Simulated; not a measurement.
# Ba6N4Ge4, PBE: a self-consistent calculation at fixed positions

Program: an electronic-structure code (development build), plane waves with its own PAW datasets. The cell is a slab in vacuum. It was generated, and needn't be a real material.

## Input

Lengths are in Å, energies in eV and positions fractional. Keys for the starting density, mixing and convergence are left out.

```yaml
crystal:
  lattice:
    - [3.926468, 0.0, 0.0]
    - [-0.136341, -9.501285, 0.0]
    - [0.0, 0.0, 22.97782988]
  atoms:
    - { symbol: Ba, position: [0.25664, 0.914361, 0.39660325] }
    - { symbol: Ba, position: [0.775561, 0.582083, 0.65304972] }
    - { symbol: "N", position: [0.28526, 0.738257, 0.59503877] }
    - { symbol: "N", position: [0.794867, 0.743088, 0.46091229] }
    - { symbol: "N", position: [0.208946, 0.146369, 0.33837932] }
    - { symbol: "N", position: [0.701288, 0.798101, 0.33977729] }
    - { symbol: Ge, position: [0.27718, 0.850269, 0.6581969] }
    - { symbol: Ge, position: [0.790418, 0.650044, 0.3944505] }
    - { symbol: Ge, position: [0.273113, 0.203405, 0.50280445] }
    - { symbol: Ge, position: [0.782719, 0.293019, 0.5470896] }
    - { symbol: Ba, position: [0.290684, 0.216137, 0.66162068] }
    - { symbol: Ba, position: [0.730798, 0.29095, 0.39397684] }
    - { symbol: Ba, position: [0.267998, 0.597887, 0.50745753] }
    - { symbol: Ba, position: [0.79053, 0.90987, 0.55330676] }
kpoints:
  mp_grid: { grid: [5, 2, 1], shift: [0.5, 0.0, 0.0] }
magnetization:
  spin_polarized: false
scf:
  occupations: { method: fermi_dirac }
hamiltonian:
  pseudopotentials: { kind: paw }
  xc: pbe
basis:
  ecutwfc: 420
efield:
  axis: 3
  dipole_correction: true
```

## Result

- Free energy: -54412.1371 eV per cell, -3886.5812 eV per atom (its zero depends on the PAW datasets)
- Energy extrapolated to zero smearing: -54411.8920 eV per cell
- Valence electrons: 136
- k-points at the start of the run: 6
- Spin: not polarised

Electrons near each atom are the smooth valence density's integral over a sphere (radii in Å: Ba 1.40, N 1.02, Ge 1.40). The spheres may overlap, only waves up to 11 Å⁻¹ are summed, and the values aren't ionic charges.

| Atom | Electrons |
|---|---|
| Ba 1 | 7.52 |
| Ba 2 | 7.45 |
| N 3 | 4.92 |
| N 4 | 4.92 |
| N 5 | 4.40 |
| N 6 | 4.57 |
| Ge 7 | 13.28 |
| Ge 8 | 13.63 |
| Ge 9 | 13.06 |
| Ge 10 | 13.07 |
| Ba 11 | 7.39 |
| Ba 12 | 7.41 |
| Ba 13 | 7.55 |
| Ba 14 | 7.50 |

Long-wave Fourier components of the smooth valence density, as its integral over the cell times exp(-iG·r), in electrons:

| h k l | d, Å | Re | Im |
|---|---|---|---|
| 0 0 1 | 22.978 | -105 | 8.48 |
| 0 0 2 | 11.489 | 38.1 | -6.46 |
| 0 1 0 | 9.501 | 4.13 | 8.15 |
| 0 1 1 | 8.780 | -1.12 | -1.97 |
| 0 1 -1 | 8.780 | -1.14 | -3.61 |
| 0 0 3 | 7.659 | 13.8 | -2.39 |
| 0 1 2 | 7.322 | -7.82 | -12.0 |
| 0 1 -2 | 7.322 | -1.52 | -7.27 |
| 0 1 3 | 5.963 | 16.3 | 24.3 |
| 0 1 -3 | 5.963 | -2.64 | 17.1 |
| 0 0 4 | 5.745 | -22.1 | 4.96 |
| 0 1 4 | 4.916 | -17.8 | -26.4 |
| 0 1 -4 | 4.916 | 12.9 | -20.3 |
| 0 2 0 | 4.751 | -41.3 | -2.61 |

This state isn't known to be the ground state.
